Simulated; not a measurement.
# Cl6Pt2, r2SCAN: a self-consistent calculation at fixed positions

Program: an electronic-structure code (development build), plane waves with its own PAW datasets. The cell is a known structure type with other elements put in, at an estimated volume. It was generated, and needn't be a real material.

## Input

Lengths are in Å, energies in eV and positions fractional. Keys for the starting density, mixing and convergence are left out.

```yaml
crystal:
  lattice:
    - [2.998653, 5.190945, 0.0]
    - [2.998653, -5.190945, 0.0]
    - [1.998836, 0.0, -5.739864]
  atoms:
    - { symbol: Cl, position: [0.226, 0.226, 0.781] }
    - { symbol: Cl, position: [0.774, 0.774, 0.219] }
    - { symbol: Cl, position: [0.425, 0.075, 0.219] }
    - { symbol: Cl, position: [0.925, 0.575, 0.781] }
    - { symbol: Cl, position: [0.575, 0.925, 0.781] }
    - { symbol: Cl, position: [0.075, 0.425, 0.219] }
    - { symbol: Pt, position: [0.167, 0.833, 0.0] }
    - { symbol: Pt, position: [0.833, 0.167, 0.0] }
kpoints:
  mp_grid: { grid: [4, 4, 3], shift: [0.0, 0.0, 0.5] }
magnetization:
  spin_polarized: false
scf:
  occupations: { method: fermi_dirac }
  lower_state_search: "off"
hamiltonian:
  pseudopotentials: { kind: paw }
  xc: r2scan
basis:
  ecutwfc: 500
```

## Result

- Free energy: -31577.7652 eV per cell, -3947.2206 eV per atom (its zero depends on the PAW datasets)
- Energy extrapolated to zero smearing: -31577.6016 eV per cell
- Valence electrons: 78
- k-points at the start of the run: 17
- Spin: not polarised

Electrons near each atom are the smooth valence density's integral over a sphere (radii in Å: Cl 1.28, Pt 1.40). The spheres may overlap, only waves up to 11 Å⁻¹ are summed, and the values aren't ionic charges.

| Atom | Electrons |
|---|---|
| Cl 1 | 6.33 |
| Cl 2 | 6.33 |
| Cl 3 | 6.34 |
| Cl 4 | 6.34 |
| Cl 5 | 6.34 |
| Cl 6 | 6.34 |
| Pt 7 | 17.31 |
| Pt 8 | 17.31 |

Long-wave Fourier components of the smooth valence density, as the integral over the cell of the density times exp(-iG·r), in electrons:

| h k l | d, Å | Re | Im |
|---|---|---|---|
| 0 0 1 | 5.740 | 37.4 | 0.00 |
| 1 -1 0 | 5.191 | -16.8 | 0.00 |
| 0 1 0 | 4.972 | 16.1 | 0.00 |
| 1 0 0 | 4.972 | 16.1 | 0.00 |
| 0 1 1 | 4.447 | 14.9 | 0.00 |
| 1 0 1 | 4.447 | 14.9 | 0.00 |
| 1 -1 1 | 3.850 | -13.3 | 0.00 |
| 1 -1 -1 | 3.850 | -13.3 | 0.00 |
| 0 1 -1 | 3.314 | 11.2 | 0.00 |
| 1 0 -1 | 3.314 | 11.2 | 0.00 |
| 1 1 1 | 2.954 | 19.4 | 0.00 |
| 1 -2 0 | 2.953 | -20.3 | 0.00 |
| 2 -1 0 | 2.953 | -20.3 | 0.00 |
| 0 1 2 | 2.870 | 9.55 | 0.00 |

This state isn't known to be the ground state.
